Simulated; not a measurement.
# N8K6Bi2, a composed functional: a self-consistent calculation at fixed positions

Program: an electronic-structure code (development build), plane waves with its own PAW datasets. The cell is a known structure type with other elements put in, at an estimated volume. It was generated, and needn't be a real material.

## Input

Lengths are in Å, energies in eV and positions fractional. Keys for the starting density, mixing and convergence are left out.

```yaml
crystal:
  lattice:
    - [6.554215, 0.0, 0.0]
    - [-1.785967, 6.455298, 0.0]
    - [-0.875726, -1.880279, 7.487211]
  atoms:
    - { symbol: "N", position: [0.0162, 0.1015, 0.2333] }
    - { symbol: "N", position: [0.9838, 0.8985, 0.7667] }
    - { symbol: K, position: [0.1629, 0.768, 0.1675] }
    - { symbol: K, position: [0.8371, 0.232, 0.8325] }
    - { symbol: "N", position: [0.1826, 0.5563, 0.4253] }
    - { symbol: "N", position: [0.8174, 0.4437, 0.5747] }
    - { symbol: "N", position: [0.7628, 0.4766, 0.147] }
    - { symbol: "N", position: [0.2372, 0.5234, 0.853] }
    - { symbol: Bi, position: [0.83999, 0.29928, 0.31531] }
    - { symbol: Bi, position: [0.16001, 0.70072, 0.68469] }
    - { symbol: K, position: [0.3489, 0.2271, 0.5393] }
    - { symbol: K, position: [0.6511, 0.7729, 0.4607] }
    - { symbol: "N", position: [0.5508, 0.0606, 0.2698] }
    - { symbol: "N", position: [0.4492, 0.9394, 0.7302] }
    - { symbol: K, position: [0.3304, 0.226, 0.0241] }
    - { symbol: K, position: [0.6696, 0.774, 0.9759] }
kpoints:
  mp_grid: { grid: [3, 3, 3], shift: [0.0, 0.0, 0.5] }
magnetization:
  spin_polarized: false
scf:
  occupations: { method: fermi_dirac }
  lower_state_search: "off"
hamiltonian:
  pseudopotentials: { kind: paw }
  xc: { exchange: r2scan, correlation: pbe }
basis:
  ecutwfc: 500
```

## Result

- Free energy: -37134.4377 eV per cell, -2320.9024 eV per atom (its zero depends on the PAW datasets)
- Energy extrapolated to zero smearing: -37134.0116 eV per cell
- Valence electrons: 124
- k-points at the start of the run: 14
- Spin: not polarised

Electrons near each atom are the smooth valence density's integral over a sphere (radii in Å: N 1.02, K 1.40, Bi 1.40). The spheres may overlap, only waves up to 11 Å⁻¹ are summed, and the values aren't ionic charges.

| Atom | Electrons |
|---|---|
| N 1 | 4.62 |
| N 2 | 4.62 |
| K 3 | 7.92 |
| K 4 | 7.92 |
| N 5 | 4.64 |
| N 6 | 4.64 |
| N 7 | 4.64 |
| N 8 | 4.64 |
| Bi 9 | 13.31 |
| Bi 10 | 13.31 |
| K 11 | 7.87 |
| K 12 | 7.87 |
| N 13 | 4.62 |
| N 14 | 4.62 |
| K 15 | 7.89 |
| K 16 | 7.89 |

Long-wave Fourier components of the smooth valence density, as its integral over the cell times exp(-iG·r), in electrons:

| h k l | d, Å | Re | Im |
|---|---|---|---|
| 0 0 1 | 7.487 | -5.19 | 0.00 |
| 0 1 0 | 6.261 | -3.22 | 0.00 |
| 1 0 0 | 6.217 | 10.1 | 0.00 |
| 0 1 -1 | 5.508 | 21.0 | 0.00 |
| 1 -1 0 | 5.264 | -21.8 | 0.00 |
| 1 0 -1 | 5.263 | -14.7 | 0.00 |
| 1 -1 1 | 4.422 | 8.87 | 0.00 |
| 1 0 1 | 4.415 | 11.9 | 0.00 |
| 0 1 1 | 4.314 | -8.51 | 0.00 |
| 1 -1 -1 | 4.199 | 11.2 | 0.00 |
| 1 1 -1 | 3.877 | 15.1 | 0.00 |
| 1 1 0 | 3.873 | 0.86 | 0.00 |
| 0 0 2 | 3.744 | -10.1 | 0.00 |
| 0 1 -2 | 3.625 | -19.6 | 0.00 |

This state isn't known to be the ground state.
